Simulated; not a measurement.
# PtC6N6P2, PBE: a self-consistent calculation at fixed positions

Program: an electronic-structure code (development build), plane waves with its own PAW datasets. The cell is disordered. It was generated, and needn't be a real material.

## Input

Lengths are in Å, energies in eV and positions fractional. Keys for the starting density, mixing and convergence are left out.

```yaml
crystal:
  lattice:
    - [7.187795, 0.000762, 0.949212]
    - [1.331603, 5.985571, 0.443515]
    - [-0.520646, -0.468259, 6.155689]
  atoms:
    - { symbol: Pt, position: [0.017647, 0.482052, 0.771547] }
    - { symbol: C, position: [0.767893, 0.06653, 0.442473] }
    - { symbol: C, position: [0.194836, 0.779634, 0.492808] }
    - { symbol: C, position: [0.416233, 0.544592, 0.752726] }
    - { symbol: C, position: [0.652478, 0.760327, 0.627572] }
    - { symbol: C, position: [0.656605, 0.808504, 0.116724] }
    - { symbol: C, position: [0.31056, 0.131339, 0.52791] }
    - { symbol: "N", position: [0.510366, 0.548614, 0.363862] }
    - { symbol: "N", position: [0.560593, 0.144937, 0.780876] }
    - { symbol: "N", position: [0.484129, 0.197379, 0.195663] }
    - { symbol: "N", position: [0.284988, 0.721351, 0.104093] }
    - { symbol: "N", position: [0.674361, 0.415912, 0.009627] }
    - { symbol: "N", position: [0.269298, 0.085666, 0.951355] }
    - { symbol: P, position: [0.918421, 0.010573, 0.91156] }
    - { symbol: P, position: [0.004422, 0.320646, 0.268457] }
kpoints:
  mp_grid: { grid: [3, 3, 3], shift: [0.5, 0.5, 0.0] }
magnetization:
  spin_polarized: false
scf:
  occupations: { method: cold, width: 0.0385 }
  lower_state_search: "off"
hamiltonian:
  pseudopotentials: { kind: paw }
  xc: pbe
basis:
  ecutwfc: 420
```

## Result

- Free energy: -17775.6533 eV per cell, -1185.0436 eV per atom (its zero depends on the PAW datasets)
- Energy extrapolated to zero smearing: -17775.6530 eV per cell
- Valence electrons: 82
- k-points at the start of the run: 14
- Spin: not polarised

Electrons near each atom are the smooth valence density's integral over a sphere (radii in Å: Pt 1.40, C 1.06, N 1.02, P 1.39). The spheres may overlap, only waves up to 11 Å⁻¹ are summed, and the values aren't ionic charges.

| Atom | Electrons |
|---|---|
| Pt 1 | 16.36 |
| C 2 | 2.85 |
| C 3 | 2.84 |
| C 4 | 2.82 |
| C 5 | 2.84 |
| C 6 | 2.81 |
| C 7 | 2.84 |
| N 8 | 4.06 |
| N 9 | 4.09 |
| N 10 | 4.05 |
| N 11 | 4.05 |
| N 12 | 4.08 |
| N 13 | 4.07 |
| P 14 | 3.63 |
| P 15 | 3.61 |

Long-wave Fourier components of the smooth valence density, as its integral over the cell times exp(-iG·r), in electrons:

| h k l | d, Å | Re | Im |
|---|---|---|---|
| 1 0 0 | 7.056 | -0.24 | -2.43 |
| 0 0 1 | 6.186 | 6.94 | 11.8 |
| 0 1 0 | 5.988 | -10.1 | -5.01 |
| 1 1 0 | 5.178 | -8.06 | -0.42 |
| 1 0 1 | 4.777 | 1.87 | 13.7 |
| 1 0 -1 | 4.535 | 0.16 | -12.6 |
| 0 1 -1 | 4.372 | -2.44 | 5.92 |
| 0 1 1 | 4.236 | 0.49 | -12.3 |
| 1 -1 0 | 4.129 | -11.1 | 0.78 |
| 1 1 1 | 3.993 | -3.01 | -16.8 |
| 1 1 -1 | 3.948 | 1.97 | 12.3 |
| 2 0 0 | 3.528 | 9.39 | -5.49 |
| 1 -1 1 | 3.521 | -4.03 | -14.6 |
| 2 1 0 | 3.393 | -15.0 | -3.75 |

This state isn't known to be the ground state.
